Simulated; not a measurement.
# Cu3SbS4, r2SCAN +U: a self-consistent calculation at fixed positions

Program: an electronic-structure code (development build), plane waves with its own PAW datasets. The cell matches entry 9011133 of the Crystallography Open Database, at 0.997 times its volume per atom.

## Input

Lengths are in Å, energies in eV and positions fractional. Keys for the starting density, mixing and convergence are left out.

```yaml
crystal:
  lattice:
    - [-2.6895936, 2.6895936, 5.37119583]
    - [2.6895936, -2.6895936, 5.37119583]
    - [2.6895936, 2.6895936, -5.37119583]
  atoms:
    - { symbol: Cu, position: [0.5, 0.5, 0.0] }
    - { symbol: Cu, position: [0.75, 0.25, 0.5] }
    - { symbol: Cu, position: [0.25, 0.75, 0.5] }
    - { symbol: Sb, position: [0.0, 0.0, 0.0] }
    - { symbol: S, position: [0.387, 0.387, 0.51] }
    - { symbol: S, position: [0.613, 0.123, 0.0] }
    - { symbol: S, position: [0.877, 0.877, 0.49] }
    - { symbol: S, position: [0.123, 0.613, 0.0] }
kpoints:
  mp_grid: { grid: [4, 4, 5], shift: [0.0, 0.0, 0.5] }
magnetization:
  spin_polarized: true
scf:
  occupations: { method: gaussian, width: 0.1209 }
hamiltonian:
  pseudopotentials: { kind: paw }
  xc: r2scan
  hubbard:
    projectors: all-electron-ortho-atomic
    sites: [{ species: Cu, l: d, u_eff: 5.69 }]
basis:
  ecutwfc: 500
```

## Result

- Free energy: -30017.0949 eV per cell, -3752.1369 eV per atom (its zero depends on the PAW datasets)
- Energy extrapolated to zero smearing: -30017.0949 eV per cell
- Valence electrons: 96
- k-points at the start of the run: 27
- Spin: collinear, with every site's spin moment under 0.01 μB

Electrons near each atom are the smooth valence density's integral over a sphere (radii in Å: Cu 1.40, Sb 1.40, S 1.32). The spheres may overlap, only waves up to 11 Å⁻¹ are summed, and the values aren't ionic charges.

| Atom | Electrons |
|---|---|
| Cu 1 | 18.73 |
| Cu 2 | 18.88 |
| Cu 3 | 18.88 |
| Sb 4 | 13.21 |
| S 5 | 5.46 |
| S 6 | 5.46 |
| S 7 | 5.46 |
| S 8 | 5.46 |

Long-wave Fourier components of the smooth valence density, as its integral over the cell times exp(-iG·r), in electrons:

| h k l | d, Å | Re | Im |
|---|---|---|---|
| 1 1 -1 | 5.371 | -6.76 | 0.00 |
| 0 1 0 | 4.810 | -5.72 | 0.00 |
| 0 1 -1 | 4.810 | -5.72 | 0.00 |
| 1 0 0 | 4.810 | -5.72 | 0.00 |
| 1 0 -1 | 4.810 | -5.72 | 0.00 |
| 1 -1 0 | 3.804 | -5.78 | 0.00 |
| 0 0 1 | 3.804 | -5.78 | 0.00 |
| 0 2 -1 | 3.104 | 53.5 | -11.0 |
| 1 1 0 | 3.104 | 53.5 | 11.0 |
| 2 0 -1 | 3.104 | 53.5 | -11.0 |
| 1 1 -2 | 3.104 | 53.5 | 11.0 |
| 1 2 -1 | 2.981 | -5.76 | 0.00 |
| 1 2 -2 | 2.981 | -5.76 | 0.00 |
| 2 1 -2 | 2.981 | -5.76 | 0.00 |

This state isn't known to be the ground state.
